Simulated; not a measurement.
# Pb2F2Cl2, LDA: a self-consistent calculation at fixed positions

Program: an electronic-structure code (development build), plane waves with its own PAW datasets. The cell is a slab in vacuum. It was generated, and needn't be a real material.

## Input

Lengths are in Å, energies in eV and positions fractional. Keys for the starting density, mixing and convergence are left out.

```yaml
crystal:
  lattice:
    - [11.203353, 0.0, 0.0]
    - [-0.002687, 4.112243, 0.0]
    - [0.0, 0.0, 18.41970765]
  atoms:
    - { symbol: Pb, position: [0.307004, 0.255905, 0.4734497] }
    - { symbol: Pb, position: [0.987055, 0.723573, 0.52444563] }
    - { symbol: F, position: [0.215451, 0.739092, 0.53853774] }
    - { symbol: F, position: [0.07306, 0.240373, 0.46146227] }
    - { symbol: Cl, position: [0.777537, 0.236095, 0.49298344] }
    - { symbol: Cl, position: [0.499755, 0.743966, 0.5081696] }
kpoints:
  mp_grid: { grid: [2, 5, 1], shift: [0.0, 0.5, 0.0] }
magnetization:
  spin_polarized: false
scf:
  occupations: { method: fermi_dirac }
  lower_state_search: "off"
hamiltonian:
  pseudopotentials: { kind: paw }
  xc: lda
efield:
  axis: 3
  dipole_correction: true
  amplitude: 0.279
basis:
  ecutwfc: 420
```

## Result

- Free energy: -26881.4319 eV per cell, -4480.2386 eV per atom (its zero depends on the PAW datasets)
- Energy extrapolated to zero smearing: -26881.4318 eV per cell
- Valence electrons: 56
- k-points at the start of the run: 6
- Spin: not polarised

Electrons near each atom are the smooth valence density's integral over a sphere (radii in Å: Pb 1.40, F 0.96, Cl 1.28). The spheres may overlap, only waves up to 11 Å⁻¹ are summed, and the values aren't ionic charges.

| Atom | Electrons |
|---|---|
| Pb 1 | 11.68 |
| Pb 2 | 11.67 |
| F 3 | 6.60 |
| F 4 | 6.61 |
| Cl 5 | 6.04 |
| Cl 6 | 6.04 |

Long-wave Fourier components of the smooth valence density, as its integral over the cell times exp(-iG·r), in electrons:

| h k l | d, Å | Re | Im |
|---|---|---|---|
| 0 0 1 | 18.420 | -54.3 | -0.18 |
| 1 0 0 | 11.203 | 10.4 | -14.2 |
| 1 0 1 | 9.572 | -10.9 | 14.7 |
| 1 0 -1 | 9.572 | -9.18 | 12.6 |
| 0 0 2 | 9.210 | 49.6 | 0.31 |
| 1 0 2 | 7.114 | 10.6 | -14.0 |
| 1 0 -2 | 7.114 | 7.30 | -10.1 |
| 0 0 3 | 6.140 | -42.5 | -0.38 |
| 2 0 0 | 5.602 | 0.84 | 2.97 |
| 1 0 3 | 5.384 | -9.46 | 12.3 |
| 1 0 -3 | 5.384 | -5.06 | 6.99 |
| 2 0 1 | 5.359 | -0.47 | -1.91 |
| 2 0 -1 | 5.359 | -1.26 | -4.03 |
| 2 0 2 | 4.786 | 0.18 | 0.99 |

This state isn't known to be the ground state.
